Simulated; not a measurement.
# PdSi4Ti2, PBE: a self-consistent calculation at fixed positions

Program: an electronic-structure code (development build), plane waves with its own PAW datasets. The cell is a known structure type with other elements put in, at an estimated volume. It was generated, and needn't be a real material.

## Input

Lengths are in Å, energies in eV and positions fractional. Keys for the starting density, mixing and convergence are left out.

```yaml
crystal:
  lattice:
    - [5.821893, 0.0, 0.0]
    - [0.0, 5.821893, 0.0]
    - [0.0, 0.0, 3.385782]
  atoms:
    - { symbol: Pd, position: [0.0, 0.0, 0.0] }
    - { symbol: Si, position: [0.23, 0.23, 0.0] }
    - { symbol: Si, position: [0.77, 0.23, 0.0] }
    - { symbol: Si, position: [0.77, 0.77, 0.0] }
    - { symbol: Si, position: [0.23, 0.77, 0.0] }
    - { symbol: Ti, position: [0.5, 0.0, 0.5] }
    - { symbol: Ti, position: [0.0, 0.5, 0.5] }
kpoints:
  mp_grid: { grid: [3, 3, 5], shift: [0.0, 0.0, 0.0] }
magnetization:
  spin_polarized: false
scf:
  occupations: { method: fermi_dirac, width: 0.0127 }
  lower_state_search: "off"
hamiltonian:
  pseudopotentials: { kind: paw }
  xc: pbe
basis:
  ecutwfc: 420
```

## Result

- Free energy: -14506.0396 eV per cell, -2072.2914 eV per atom (its zero depends on the PAW datasets)
- Energy extrapolated to zero smearing: -14506.0358 eV per cell
- Valence electrons: 58
- k-points at the start of the run: 9
- Spin: not polarised

Electrons near each atom are the smooth valence density's integral over a sphere (radii in Å: Pd 1.40, Si 1.40, Ti 1.40). The spheres may overlap, only waves up to 11 Å⁻¹ are summed, and the values aren't ionic charges.

| Atom | Electrons |
|---|---|
| Pd 1 | 19.08 |
| Si 2 | 4.56 |
| Si 3 | 4.56 |
| Si 4 | 4.56 |
| Si 5 | 4.56 |
| Ti 6 | 10.99 |
| Ti 7 | 10.99 |

Long-wave Fourier components of the smooth valence density, as its integral over the cell times exp(-iG·r), in electrons:

| h k l | d, Å | Re | Im |
|---|---|---|---|
| 0 1 0 | 5.822 | 17.2 | 0.00 |
| 1 0 0 | 5.822 | 17.2 | 0.00 |
| 1 1 0 | 4.117 | -3.70 | 0.00 |
| 1 -1 0 | 4.117 | -3.70 | 0.00 |
| 0 0 1 | 3.386 | 2.45 | 0.00 |
| 0 1 1 | 2.927 | 12.0 | 0.00 |
| 0 1 -1 | 2.927 | 12.0 | 0.00 |
| 1 0 1 | 2.927 | 12.0 | 0.00 |
| 1 0 -1 | 2.927 | 12.0 | 0.00 |
| 0 2 0 | 2.911 | 21.8 | 0.00 |
| 2 0 0 | 2.911 | 21.8 | 0.00 |
| 1 1 1 | 2.615 | 23.1 | 0.00 |
| 1 1 -1 | 2.615 | 23.1 | 0.00 |
| 1 -1 1 | 2.615 | 23.1 | 0.00 |

This state isn't known to be the ground state.
